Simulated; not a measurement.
# Rb2KF6V, PBEsol: a self-consistent calculation at fixed positions

Program: an electronic-structure code (development build), plane waves with its own PAW datasets. The cell is strained, with displaced atoms. It was generated, and needn't be a real material.

## Input

Lengths are in Å, energies in eV and positions fractional. Keys for the starting density, mixing and convergence are left out.

```yaml
crystal:
  lattice:
    - [-0.034809, 4.505306, 4.533239]
    - [4.459583, -0.015549, 4.513979]
    - [4.428948, 4.45541, 0.015086]
  atoms:
    - { symbol: Rb, position: [0.249721, 0.25979, 0.253916] }
    - { symbol: Rb, position: [0.76294, 0.718522, 0.741531] }
    - { symbol: K, position: [0.508745, 0.491854, 0.512679] }
    - { symbol: F, position: [0.785506, 0.202664, 0.231486] }
    - { symbol: F, position: [0.22059, 0.7717, 0.229947] }
    - { symbol: F, position: [0.22694, 0.792667, 0.766169] }
    - { symbol: F, position: [0.768447, 0.222597, 0.797468] }
    - { symbol: F, position: [0.193535, 0.196216, 0.809171] }
    - { symbol: F, position: [0.767702, 0.766206, 0.243715] }
    - { symbol: V, position: [0.000586, 0.997872, 0.001084] }
kpoints:
  mp_grid: { grid: [4, 4, 4], shift: [0.0, 0.0, 0.5] }
magnetization:
  spin_polarized: false
scf:
  occupations: { method: fermi_dirac, width: 0.0434 }
  lower_state_search: "off"
hamiltonian:
  pseudopotentials: { kind: paw }
  xc: pbesol
basis:
  ecutwfc: 420
```

## Result

- Free energy: -15648.5724 eV per cell, -1564.8572 eV per atom (its zero depends on the PAW datasets)
- Energy extrapolated to zero smearing: -15648.4946 eV per cell
- Valence electrons: 82
- k-points at the start of the run: 32
- Spin: not polarised

Electrons near each atom are the smooth valence density's integral over a sphere (radii in Å: Rb 1.40, K 1.40, F 0.96, V 1.40). The spheres may overlap, only waves up to 11 Å⁻¹ are summed, and the values aren't ionic charges.

| Atom | Electrons |
|---|---|
| Rb 1 | 7.44 |
| Rb 2 | 7.44 |
| K 3 | 7.93 |
| F 4 | 6.70 |
| F 5 | 6.68 |
| F 6 | 6.70 |
| F 7 | 6.70 |
| F 8 | 6.75 |
| F 9 | 6.68 |
| V 10 | 13.11 |

Long-wave Fourier components of the smooth valence density, as its integral over the cell times exp(-iG·r), in electrons:

| h k l | d, Å | Re | Im |
|---|---|---|---|
| 1 0 0 | 5.223 | 11.6 | 0.73 |
| 0 1 0 | 5.193 | 10.4 | 0.18 |
| 1 1 1 | 5.169 | 13.9 | 0.84 |
| 0 0 1 | 5.146 | 9.91 | -0.28 |
| 1 1 0 | 4.516 | 19.1 | -2.64 |
| 1 0 1 | 4.488 | 18.2 | -1.04 |
| 0 1 1 | 4.461 | 18.6 | -2.86 |
| 2 1 1 | 3.195 | 13.6 | -3.33 |
| 1 -1 0 | 3.187 | 13.0 | -1.26 |
| 1 0 -1 | 3.175 | 13.3 | -1.37 |
| 1 2 1 | 3.172 | 13.8 | -1.16 |
| 0 1 -1 | 3.171 | 13.4 | -2.58 |
| 1 1 2 | 3.141 | 12.6 | -0.10 |
| 2 1 0 | 2.729 | -0.36 | -2.00 |

This state isn't known to be the ground state.
